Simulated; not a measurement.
# NdB6, r2SCAN: a self-consistent calculation at fixed positions

Program: an electronic-structure code (development build), plane waves with its own PAW datasets. The cell matches entry 2311004 of the Crystallography Open Database, at 1.034 times its volume per atom.

## Input

Lengths are in Å, energies in eV and positions fractional. Keys for the starting density, mixing and convergence are left out.

```yaml
crystal:
  lattice:
    - [4.17495047, 0.0, 0.0]
    - [0.0, 4.17495047, 0.0]
    - [0.0, 0.0, 4.17495047]
  atoms:
    - { symbol: Nd, position: [0.0, 0.0, 0.0], spin: 3.0 }
    - { symbol: B, position: [0.207, 0.5, 0.5] }
    - { symbol: B, position: [0.5, 0.207, 0.5] }
    - { symbol: B, position: [0.793, 0.5, 0.5] }
    - { symbol: B, position: [0.5, 0.793, 0.5] }
    - { symbol: B, position: [0.5, 0.5, 0.207] }
    - { symbol: B, position: [0.5, 0.5, 0.793] }
kpoints:
  mp_grid: { grid: [4, 4, 4], shift: [0.0, 0.0, 0.0] }
magnetization:
  spin_polarized: true
scf:
  occupations: { method: fermi_dirac }
hamiltonian:
  pseudopotentials: { kind: paw }
  xc: r2scan
basis:
  ecutwfc: 500
```

## Result

- Free energy: -8288.7219 eV per cell, -1184.1031 eV per atom (its zero depends on the PAW datasets)
- Energy extrapolated to zero smearing: -8288.6807 eV per cell
- Valence electrons: 32
- k-points at the start of the run: 36 (the crystal's symmetry wasn't imposed)
- Spin: collinear
- Total spin moment of the cell: about 3.6 μB

Electrons near each atom are the smooth valence density's integral over a sphere (radii in Å: Nd 1.40, B 1.15). The spheres may overlap, only waves up to 11 Å⁻¹ are summed, and the values aren't ionic charges. The spin moments are the program's own, from other spheres that don't overlap.

| Atom | Electrons | Spin moment, μB |
|---|---|---|
| Nd 1 | 11.51 | 3.45 |
| B 2 | 3.62 | 0.00 |
| B 3 | 3.62 | 0.00 |
| B 4 | 3.62 | 0.00 |
| B 5 | 3.62 | 0.00 |
| B 6 | 3.62 | 0.00 |
| B 7 | 3.62 | 0.00 |

Long-wave Fourier components of the smooth valence density, as its integral over the cell times exp(-iG·r), in electrons:

| h k l | d, Å | Re | Im |
|---|---|---|---|
| 0 0 1 | 4.175 | 1.96 | 0.00 |
| 0 1 0 | 4.175 | 1.96 | 0.00 |
| 1 0 0 | 4.175 | 1.96 | 0.00 |
| 0 1 1 | 2.952 | 7.77 | 0.00 |
| 0 1 -1 | 2.952 | 7.77 | 0.00 |
| 1 0 1 | 2.952 | 7.77 | 0.00 |
| 1 0 -1 | 2.952 | 7.77 | 0.00 |
| 1 1 0 | 2.952 | 7.77 | 0.00 |
| 1 -1 0 | 2.952 | 7.77 | 0.00 |
| 1 1 1 | 2.410 | 6.42 | 0.00 |
| 1 1 -1 | 2.410 | 6.42 | 0.00 |
| 1 -1 1 | 2.410 | 6.42 | 0.00 |
| 1 -1 -1 | 2.410 | 6.42 | 0.00 |
| 0 0 2 | 2.087 | 5.03 | 0.00 |

This state isn't known to be the ground state. An open f shell has many self-consistent states, and a run often ends in a higher one.
